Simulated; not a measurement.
# Sb2Be2Ca2, r2SCAN: a self-consistent calculation at fixed positions

Program: an electronic-structure code (development build), plane waves with its own PAW datasets. The cell is a known structure type with other elements put in, at an estimated volume, with no exact symmetry. It was generated, and needn't be a real material.

## Input

Lengths are in Å, energies in eV and positions fractional. Keys for the starting density, mixing and convergence are left out.

```yaml
crystal:
  lattice:
    - [4.39208986, -0.09748133, 0.03423171]
    - [-2.28046587, 3.8312008, -0.02175633]
    - [0.07698736, -0.01205223, 10.07648825]
  atoms:
    - { symbol: Sb, position: [0.243563, 0.633099, 0.258166] }
    - { symbol: Sb, position: [0.717693, 0.37489, 0.732861] }
    - { symbol: Be, position: [0.246033, 0.619954, 0.713375] }
    - { symbol: Be, position: [0.673188, 0.2831, 0.254378] }
    - { symbol: Ca, position: [0.01292, 0.05328, 0.02518] }
    - { symbol: Ca, position: [0.049645, 0.065225, 0.483563] }
kpoints:
  mp_grid: { grid: [5, 5, 2], shift: [0.5, 0.5, 0.5] }
magnetization:
  spin_polarized: false
scf:
  occupations: { method: methfessel_paxton, width: 0.1534 }
  lower_state_search: "off"
hamiltonian:
  pseudopotentials: { kind: paw }
  xc: r2scan
basis:
  ecutwfc: 500
```

## Result

- Free energy: -16828.4230 eV per cell, -2804.7372 eV per atom (its zero depends on the PAW datasets)
- Energy extrapolated to zero smearing: -16828.4219 eV per cell
- Valence electrons: 54
- k-points at the start of the run: 25
- Spin: not polarised

Electrons near each atom are the smooth valence density's integral over a sphere (radii in Å: Sb 1.40, Be 1.31, Ca 1.40). The spheres may overlap, only waves up to 11 Å⁻¹ are summed, and the values aren't ionic charges.

| Atom | Electrons |
|---|---|
| Sb 1 | 13.31 |
| Sb 2 | 13.30 |
| Be 3 | 1.96 |
| Be 4 | 1.87 |
| Ca 5 | 8.28 |
| Ca 6 | 8.33 |

Long-wave Fourier components of the smooth valence density, as its integral over the cell times exp(-iG·r), in electrons:

| h k l | d, Å | Re | Im |
|---|---|---|---|
| 0 0 1 | 10.076 | -2.81 | -2.52 |
| 0 0 2 | 5.038 | -11.7 | -2.72 |
| 1 -1 0 | 3.871 | -2.59 | 0.28 |
| 0 1 0 | 3.780 | -3.27 | -4.75 |
| 1 0 0 | 3.724 | 10.6 | -2.79 |
| 1 -1 1 | 3.631 | 15.3 | 2.11 |
| 1 -1 -1 | 3.596 | -13.3 | 0.68 |
| 0 1 -1 | 3.541 | -11.3 | 2.96 |
| 0 1 1 | 3.537 | 14.0 | -1.53 |
| 1 0 1 | 3.507 | -18.2 | -2.54 |
| 1 0 -1 | 3.479 | 18.9 | 4.65 |
| 0 0 3 | 3.358 | 4.62 | -4.21 |
| 1 -1 2 | 3.091 | 21.8 | 3.51 |
| 1 -1 -2 | 3.048 | 24.8 | 3.53 |

This state isn't known to be the ground state.
